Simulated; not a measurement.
# PNi3H2, a composed functional: a self-consistent calculation at fixed positions

Program: an electronic-structure code (development build), plane waves with its own PAW datasets. The cell is a crystal's, with a point defect. It was generated, and needn't be a real material.

## Input

Lengths are in Å, energies in eV and positions fractional. Keys for the starting density, mixing and convergence are left out.

```yaml
crystal:
  lattice:
    - [4.158274, 2.42668, -0.054276]
    - [-1.369343, 2.397671, -0.009307]
    - [2.727207, -0.02412, 4.520195]
  atoms:
    - { symbol: P, position: [0.438312, 0.905527, 0.808014] }
    - { symbol: Ni, position: [0.910833, 0.399256, 0.795236] }
    - { symbol: Ni, position: [0.054719, 0.633124, 0.232981] }
    - { symbol: Ni, position: [0.535099, 0.162984, 0.268331] }
    - { symbol: H, position: [0.498689, 0.517497, 0.024471] }
    - { symbol: H, position: [0.000975, 0.003341, 0.024053] }
kpoints:
  mp_grid: { grid: [3, 4, 2], shift: [0, 0, 0] }
magnetization:
  spin_polarized: false
scf:
  occupations: { method: fermi_dirac, width: 0.0144 }
hamiltonian:
  pseudopotentials: { kind: paw }
  xc: { exchange: pbe, correlation: pbe, exx: { coeff: 0.101 } }
total_charge: 1
basis:
  ecutwfc: 420
```

## Result

The hybrid ran on the mesh above. Its free energy and density were then corrected to a 4×7×4 mesh, by adding the change that a PBE run showed between the two meshes.

- Free energy: -18313.9380 eV per cell, -3052.3230 eV per atom (its zero depends on the PAW datasets)
- Valence electrons: 60
- k-points at the start of the run: 14
- Spin: not polarised

Electrons near each atom are the smooth valence density's integral over a sphere (radii in Å: P 1.39, Ni 1.38, H 0.66). The spheres may overlap, only waves up to 11 Å⁻¹ are summed, and the values aren't ionic charges.

| Atom | Electrons |
|---|---|
| P 1 | 4.31 |
| Ni 2 | 17.38 |
| Ni 3 | 17.46 |
| Ni 4 | 17.31 |
| H 5 | 0.65 |
| H 6 | 0.62 |

Long-wave Fourier components of the smooth valence density, as its integral over the cell times exp(-iG·r), in electrons:

| h k l | d, Å | Re | Im |
|---|---|---|---|
| 0 0 1 | 4.542 | 6.96 | -13.6 |
| 1 0 0 | 4.293 | 9.92 | 5.31 |
| 1 0 1 | 4.214 | -2.69 | 11.6 |
| 0 1 -1 | 2.647 | -9.41 | 7.44 |
| 0 1 0 | 2.637 | -11.2 | -8.20 |
| 1 0 -1 | 2.589 | 12.9 | -8.68 |
| 1 0 2 | 2.537 | -12.5 | -4.04 |
| 2 0 1 | 2.407 | -21.2 | -11.6 |
| 1 1 0 | 2.405 | -12.3 | 10.5 |
| 1 -1 1 | 2.385 | -18.0 | 7.09 |
| 0 0 2 | 2.271 | -31.8 | 6.43 |
| 2 0 0 | 2.147 | 24.5 | -1.48 |
| 1 1 -1 | 2.140 | -31.3 | -6.57 |
| 1 -1 0 | 2.117 | -27.9 | -12.2 |

This state isn't known to be the ground state.
